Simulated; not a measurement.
# Sn8Cu4Sc4, a composed functional: a self-consistent calculation at fixed positions

Program: an electronic-structure code (development build), plane waves with its own PAW datasets. The cell is a known structure type with other elements put in, at an estimated volume. It was generated, and needn't be a real material.

## Input

Lengths are in Å, energies in eV and positions fractional. Keys for the starting density, mixing and convergence are left out.

```yaml
crystal:
  lattice:
    - [6.58468503, 0.0, 0.0]
    - [0.0, 7.33253412, 0.0]
    - [-0.89752464, 0.0, 6.91810684]
  atoms:
    - { symbol: Sn, position: [0.58427, 0.27451, 0.0001] }
    - { symbol: Sn, position: [0.41573, 0.77451, 0.4999] }
    - { symbol: Sn, position: [0.41573, 0.72549, 0.9999] }
    - { symbol: Sn, position: [0.58427, 0.22549, 0.5001] }
    - { symbol: Sn, position: [0.09708, 0.38993, 0.27863] }
    - { symbol: Sn, position: [0.90292, 0.88993, 0.22137] }
    - { symbol: Sn, position: [0.90292, 0.61007, 0.72137] }
    - { symbol: Sn, position: [0.09708, 0.11007, 0.77863] }
    - { symbol: Cu, position: [0.0717, 0.6618, 0.0515] }
    - { symbol: Cu, position: [0.9283, 0.1618, 0.4485] }
    - { symbol: Cu, position: [0.9283, 0.3382, 0.9485] }
    - { symbol: Cu, position: [0.0717, 0.8382, 0.5515] }
    - { symbol: Sc, position: [0.30802, 0.04914, 0.1993] }
    - { symbol: Sc, position: [0.69198, 0.54914, 0.3007] }
    - { symbol: Sc, position: [0.69198, 0.95086, 0.8007] }
    - { symbol: Sc, position: [0.30802, 0.45086, 0.6993] }
kpoints:
  mp_grid: { grid: [3, 3, 3], shift: [0.0, 0.0, 0.5] }
magnetization:
  spin_polarized: false
scf:
  occupations: { method: cold, width: 0.1731 }
  lower_state_search: "off"
hamiltonian:
  pseudopotentials: { kind: paw }
  xc: { exchange: { pbe: 0.52, slater: 0.48 }, correlation: lda }
basis:
  ecutwfc: 420
```

## Result

- Free energy: -82806.3599 eV per cell, -5175.3975 eV per atom (its zero depends on the PAW datasets)
- Energy extrapolated to zero smearing: -82806.3578 eV per cell
- Valence electrons: 232
- k-points at the start of the run: 10
- Spin: not polarised

Electrons near each atom are the smooth valence density's integral over a sphere (radii in Å: Sn 1.40, Cu 1.40, Sc 1.40). The spheres may overlap, only waves up to 11 Å⁻¹ are summed, and the values aren't ionic charges.

| Atom | Electrons |
|---|---|
| Sn 1 | 12.46 |
| Sn 2 | 12.46 |
| Sn 3 | 12.46 |
| Sn 4 | 12.46 |
| Sn 5 | 12.50 |
| Sn 6 | 12.50 |
| Sn 7 | 12.50 |
| Sn 8 | 12.50 |
| Cu 9 | 18.95 |
| Cu 10 | 18.95 |
| Cu 11 | 18.95 |
| Cu 12 | 18.95 |
| Sc 13 | 9.61 |
| Sc 14 | 9.61 |
| Sc 15 | 9.61 |
| Sc 16 | 9.61 |

Long-wave Fourier components of the smooth valence density, as its integral over the cell times exp(-iG·r), in electrons:

| h k l | d, Å | Re | Im |
|---|---|---|---|
| 1 0 0 | 6.530 | 48.5 | 0.00 |
| 0 1 1 | 5.032 | -24.4 | 0.00 |
| 0 1 -1 | 5.032 | -24.4 | 0.00 |
| 1 1 0 | 4.877 | 21.4 | 0.00 |
| 1 -1 0 | 4.877 | -21.4 | 0.00 |
| 1 1 -1 | 4.179 | -18.5 | 0.00 |
| 1 -1 -1 | 4.179 | -18.5 | 0.00 |
| 1 1 1 | 3.817 | -26.3 | 0.00 |
| 1 -1 1 | 3.817 | -26.3 | 0.00 |
| 0 2 0 | 3.666 | -33.6 | 0.00 |
| 0 0 2 | 3.459 | 29.2 | 0.00 |
| 2 0 0 | 3.265 | 46.5 | 0.00 |
| 0 2 1 | 3.240 | 1.77 | 0.00 |
| 0 2 -1 | 3.240 | -1.77 | 0.00 |

This state isn't known to be the ground state.
